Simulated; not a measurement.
# Si2Al2Sr3, PBE: a self-consistent calculation at fixed positions

Program: an electronic-structure code (development build), plane waves with its own PAW datasets. The cell is strained, with displaced atoms. It was generated, and needn't be a real material.

## Input

Lengths are in Å, energies in eV and positions fractional. Keys for the starting density, mixing and convergence are left out.

```yaml
crystal:
  lattice:
    - [0.016644, -0.000524, 4.672843]
    - [3.953054, 0.017454, 0.01404]
    - [2.008926, 9.18466, -2.330433]
  atoms:
    - { symbol: Si, position: [0.383206, 0.619748, 0.738807] }
    - { symbol: Si, position: [0.661142, 0.330239, 0.260328] }
    - { symbol: Al, position: [0.50772, 0.093145, 0.871439] }
    - { symbol: Al, position: [0.538887, 0.872638, 0.124541] }
    - { symbol: Sr, position: [0.999335, 0.554573, 0.016075] }
    - { symbol: Sr, position: [0.189716, 0.87094, 0.380074] }
    - { symbol: Sr, position: [0.792944, 0.216026, 0.61053] }
kpoints:
  mp_grid: { grid: [4, 5, 2], shift: [0.0, 0.0, 0.5] }
magnetization:
  spin_polarized: false
scf:
  occupations: { method: fermi_dirac }
  lower_state_search: "off"
hamiltonian:
  pseudopotentials: { kind: paw }
  xc: pbe
basis:
  ecutwfc: 420
```

## Result

- Free energy: -12979.9846 eV per cell, -1854.2835 eV per atom (its zero depends on the PAW datasets)
- Energy extrapolated to zero smearing: -12979.9361 eV per cell
- Valence electrons: 44
- k-points at the start of the run: 20
- Spin: not polarised

Electrons near each atom are the smooth valence density's integral over a sphere (radii in Å: Si 1.40, Al 1.40, Sr 1.40). The spheres may overlap, only waves up to 11 Å⁻¹ are summed, and the values aren't ionic charges.

| Atom | Electrons |
|---|---|
| Si 1 | 3.45 |
| Si 2 | 3.50 |
| Al 3 | 2.48 |
| Al 4 | 2.49 |
| Sr 5 | 8.17 |
| Sr 6 | 8.12 |
| Sr 7 | 8.10 |

Long-wave Fourier components of the smooth valence density, as its integral over the cell times exp(-iG·r), in electrons:

| h k l | d, Å | Re | Im |
|---|---|---|---|
| 0 0 1 | 9.175 | -1.32 | -1.26 |
| 0 0 2 | 4.588 | 3.32 | -1.31 |
| 1 0 -1 | 4.529 | 6.23 | 1.73 |
| 1 0 0 | 4.528 | 4.98 | 1.17 |
| 0 1 1 | 3.871 | -3.29 | 1.68 |
| 0 1 0 | 3.857 | -0.88 | 0.31 |
| 1 0 -2 | 3.714 | -2.15 | 0.84 |
| 1 0 1 | 3.713 | -2.55 | -1.64 |
| 0 1 2 | 3.333 | -9.51 | 5.03 |
| 0 1 -1 | 3.307 | -11.6 | 4.53 |
| 0 0 3 | 3.058 | 9.79 | -0.98 |
| 1 1 0 | 3.029 | 6.04 | -0.39 |
| 1 -1 -1 | 3.007 | 5.79 | 0.30 |
| 1 0 -3 | 2.887 | 14.4 | 0.76 |

This state isn't known to be the ground state.
